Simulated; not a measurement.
# TmIn, HSE06: a self-consistent calculation at fixed positions

Program: an electronic-structure code (development build), plane waves with its own PAW datasets. The cell matches entry 2310953 of the Crystallography Open Database, at 1.007 times its volume per atom.

## Input

Lengths are in Å, energies in eV and positions fractional. Keys for the starting density, mixing and convergence are left out.

```yaml
crystal:
  lattice:
    - [3.74796969, 0.0, 0.0]
    - [0.0, 3.74796969, 0.0]
    - [0.0, 0.0, 3.74796969]
  atoms:
    - { symbol: Tm, position: [0.5, 0.5, 0.5], spin: 2.0 }
    - { symbol: In, position: [0.0, 0.0, 0.0], spin: 0.0 }
kpoints:
  mp_grid: { grid: [3, 3, 3], shift: [0, 0, 0] }
magnetization:
  spin_polarized: true
scf:
  occupations: { method: methfessel_paxton, width: 0.2111 }
hamiltonian:
  pseudopotentials: { kind: paw }
  xc: hse06
basis:
  ecutwfc: 420
```

## Result

The hybrid ran on the mesh above. Its free energy and density were then corrected to a 5×5×5 mesh, by adding the change that a PBE run showed between the two meshes.

- Free energy: -18513.3118 eV per cell, -9256.6559 eV per atom (its zero depends on the PAW datasets)
- Valence electrons: 36
- Spin: collinear
- Total spin moment of the cell: about 1.9 μB

Electrons near each atom are the smooth valence density's integral over a sphere (radii in Å: Tm 1.40, In 1.40). The spheres may overlap, only waves up to 11 Å⁻¹ are summed, and the values aren't ionic charges. The spin moments are the program's own, from other spheres that don't overlap.

| Atom | Electrons | Spin moment, μB |
|---|---|---|
| Tm 1 | 20.66 | 1.97 |
| In 2 | 11.56 | 0.01 |

Long-wave Fourier components of the smooth valence density, as its integral over the cell times exp(-iG·r), in electrons:

| h k l | d, Å | Re | Im |
|---|---|---|---|
| 0 0 1 | 3.748 | -8.40 | 0.00 |
| 0 1 0 | 3.748 | -8.40 | 0.00 |
| 1 0 0 | 3.748 | -8.40 | 0.00 |
| 0 1 1 | 2.650 | 21.1 | 0.00 |
| 0 1 -1 | 2.650 | 21.1 | 0.00 |
| 1 0 1 | 2.650 | 21.1 | 0.00 |
| 1 0 -1 | 2.650 | 21.1 | 0.00 |
| 1 1 0 | 2.650 | 21.1 | 0.00 |
| 1 -1 0 | 2.650 | 21.1 | 0.00 |
| 1 1 1 | 2.164 | -7.17 | 0.00 |
| 1 1 -1 | 2.164 | -7.20 | 0.00 |
| 1 -1 1 | 2.164 | -7.20 | 0.00 |
| 1 -1 -1 | 2.164 | -7.20 | 0.00 |
| 0 0 2 | 1.874 | 15.1 | 0.00 |

This state isn't known to be the ground state. A hybrid can settle in a wrong state on a partly filled d or f shell, so these values are doubtful.
